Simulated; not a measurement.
# B3LiCa4N5C, PBE: a self-consistent calculation at fixed positions

Program: an electronic-structure code (development build), plane waves with its own PAW datasets. The cell is a crystal's, with a point defect. It was generated, and needn't be a real material.

## Input

Lengths are in Å, energies in eV and positions fractional. Keys for the starting density, mixing and convergence are left out.

```yaml
crystal:
  lattice:
    - [-3.539939, 3.534614, 3.527258]
    - [3.540783, -3.550257, 3.543746]
    - [3.531065, 3.541383, -3.542902]
  atoms:
    - { symbol: B, position: [0.993366, 0.499546, 0.502552] }
    - { symbol: B, position: [0.498602, 0.006715, 0.50009] }
    - { symbol: B, position: [0.494369, 0.494036, 0.995578] }
    - { symbol: Li, position: [0.99873, 0.00186, 0.00039] }
    - { symbol: Ca, position: [0.496229, 0.496535, 0.503232] }
    - { symbol: Ca, position: [0.496144, 0.003089, 0.997895] }
    - { symbol: Ca, position: [0.998015, 0.0047, 0.495936] }
    - { symbol: Ca, position: [0.993673, 0.49534, 0.994908] }
    - { symbol: "N", position: [0.006627, 0.326229, 0.319108] }
    - { symbol: "N", position: [0.311545, 0.994789, 0.30581] }
    - { symbol: "N", position: [0.996404, 0.686747, 0.684272] }
    - { symbol: "N", position: [0.695499, 0.002833, 0.689535] }
    - { symbol: C, position: [0.317243, 0.318679, 0.002322] }
    - { symbol: "N", position: [0.693688, 0.687198, 6.1e-05] }
kpoints:
  mp_grid: { grid: [4, 4, 4], shift: [0.5, 0.5, 0.0] }
magnetization:
  spin_polarized: true
scf:
  occupations: { method: fermi_dirac, width: 0.0465 }
hamiltonian:
  pseudopotentials: { kind: paw }
  xc: pbe
total_charge: -1
basis:
  ecutwfc: 420
```

## Result

- Free energy: -10114.5889 eV per cell, -722.4706 eV per atom (its zero depends on the PAW datasets)
- Energy extrapolated to zero smearing: -10114.5889 eV per cell
- Valence electrons: 82
- k-points at the start of the run: 32
- Spin: collinear, with every site's spin moment under 0.01 μB

Electrons near each atom are the smooth valence density's integral over a sphere (radii in Å: B 1.15, Li 1.40, Ca 1.40, N 1.02, C 1.06). The spheres may overlap, only waves up to 11 Å⁻¹ are summed, and the values aren't ionic charges.

| Atom | Electrons |
|---|---|
| B 1 | 4.78 |
| B 2 | 4.47 |
| B 3 | 4.47 |
| Li 4 | 3.28 |
| Ca 5 | 8.60 |
| Ca 6 | 8.59 |
| Ca 7 | 8.60 |
| Ca 8 | 8.62 |
| N 9 | 5.18 |
| N 10 | 5.17 |
| N 11 | 5.19 |
| N 12 | 5.08 |
| C 13 | 4.25 |
| N 14 | 5.12 |

Long-wave Fourier components of the smooth valence density, as its integral over the cell times exp(-iG·r), in electrons:

| h k l | d, Å | Re | Im |
|---|---|---|---|
| 0 1 -1 | 5.013 | 2.66 | 1.23 |
| 1 -1 0 | 5.008 | 1.59 | -0.39 |
| 0 1 0 | 5.001 | 2.18 | 0.15 |
| 1 0 -1 | 5.000 | 2.84 | 0.92 |
| 0 0 1 | 4.996 | 1.65 | 0.35 |
| 1 0 0 | 4.991 | 3.05 | 1.00 |
| 1 -1 1 | 3.538 | -9.44 | -0.69 |
| 1 -1 -1 | 3.536 | -9.09 | -0.81 |
| 1 1 -1 | 3.535 | -7.75 | -1.14 |
| 1 -2 1 | 2.895 | -9.61 | -1.87 |
| 0 2 -1 | 2.893 | -9.28 | -0.25 |
| 1 -2 0 | 2.892 | -9.29 | -1.01 |
| 1 1 -2 | 2.890 | -8.83 | -0.11 |
| 0 1 -2 | 2.890 | -9.51 | 0.11 |

This state isn't known to be the ground state.
